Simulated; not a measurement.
# B2La5N6, a composed functional: a self-consistent calculation at fixed positions

Program: an electronic-structure code (development build), plane waves with its own PAW datasets. The cell is a slab in vacuum. It was generated, and needn't be a real material.

## Input

Lengths are in Å, energies in eV and positions fractional. Keys for the starting density, mixing and convergence are left out.

```yaml
crystal:
  lattice:
    - [9.174429, 0.0, 0.0]
    - [-0.050897, 3.74671, 0.0]
    - [0.0, 0.0, 22.19803871]
  atoms:
    - { symbol: B, position: [0.705079, 0.616197, 0.55484816] }
    - { symbol: B, position: [0.593502, 0.626695, 0.61708329] }
    - { symbol: La, position: [0.475029, 0.108669, 0.51536185] }
    - { symbol: La, position: [0.644262, 0.586663, 0.38291671] }
    - { symbol: La, position: [0.890159, 0.115658, 0.47857199] }
    - { symbol: La, position: [0.22099, 0.621873, 0.41681472] }
    - { symbol: "N", position: [0.421609, 0.655997, 0.59925981] }
    - { symbol: "N", position: [0.875946, 0.639881, 0.57028302] }
    - { symbol: "N", position: [0.171487, 0.120809, 0.49716197] }
    - { symbol: "N", position: [0.938996, 0.595348, 0.39839682] }
    - { symbol: La, position: [0.147064, 0.611352, 0.5832703] }
    - { symbol: "N", position: [0.442076, 0.096619, 0.40495388] }
    - { symbol: "N", position: [0.681578, 0.621867, 0.49064536] }
kpoints:
  mp_grid: { grid: [2, 5, 1], shift: [0.5, 0.0, 0.0] }
magnetization:
  spin_polarized: false
scf:
  occupations: { method: fermi_dirac }
  lower_state_search: "off"
hamiltonian:
  pseudopotentials: { kind: paw }
  xc: { exchange: r2scan, correlation: pbe }
efield:
  axis: 3
  dipole_correction: true
  amplitude: -0.091
basis:
  ecutwfc: 500
```

## Result

- Free energy: -33950.9148 eV per cell, -2611.6088 eV per atom (its zero depends on the PAW datasets)
- Energy extrapolated to zero smearing: -33950.8436 eV per cell
- Valence electrons: 91
- k-points at the start of the run: 5
- Spin: not polarised

Electrons near each atom are the smooth valence density's integral over a sphere (radii in Å: B 1.15, La 1.40, N 1.02). The spheres may overlap, only waves up to 11 Å⁻¹ are summed, and the values aren't ionic charges.

| Atom | Electrons |
|---|---|
| B 1 | 3.74 |
| B 2 | 2.71 |
| La 3 | 8.24 |
| La 4 | 8.21 |
| La 5 | 8.22 |
| La 6 | 8.16 |
| N 7 | 4.78 |
| N 8 | 4.79 |
| N 9 | 4.73 |
| N 10 | 4.62 |
| La 11 | 8.19 |
| N 12 | 4.69 |
| N 13 | 5.08 |

Long-wave Fourier components of the smooth valence density, as the integral over the cell of the density times exp(-iG·r), in electrons:

| h k l | d, Å | Re | Im |
|---|---|---|---|
| 0 0 1 | 22.198 | -79.6 | -5.70 |
| 0 0 2 | 11.099 | 51.0 | 7.79 |
| 1 0 0 | 9.174 | -3.96 | 0.73 |
| 1 0 1 | 8.478 | 5.58 | 0.39 |
| 1 0 -1 | 8.478 | -0.70 | -1.37 |
| 0 0 3 | 7.399 | -18.1 | -5.18 |
| 1 0 2 | 7.071 | -3.17 | -0.77 |
| 1 0 -2 | 7.071 | 5.12 | 1.36 |
| 1 0 3 | 5.759 | -1.33 | -0.82 |
| 1 0 -3 | 5.759 | -6.17 | -1.49 |
| 0 0 4 | 5.550 | -6.23 | -0.16 |
| 1 0 4 | 4.748 | 4.60 | 4.38 |
| 1 0 -4 | 4.748 | 3.13 | 2.38 |
| 2 0 0 | 4.587 | 1.27 | -1.79 |

This state isn't known to be the ground state.
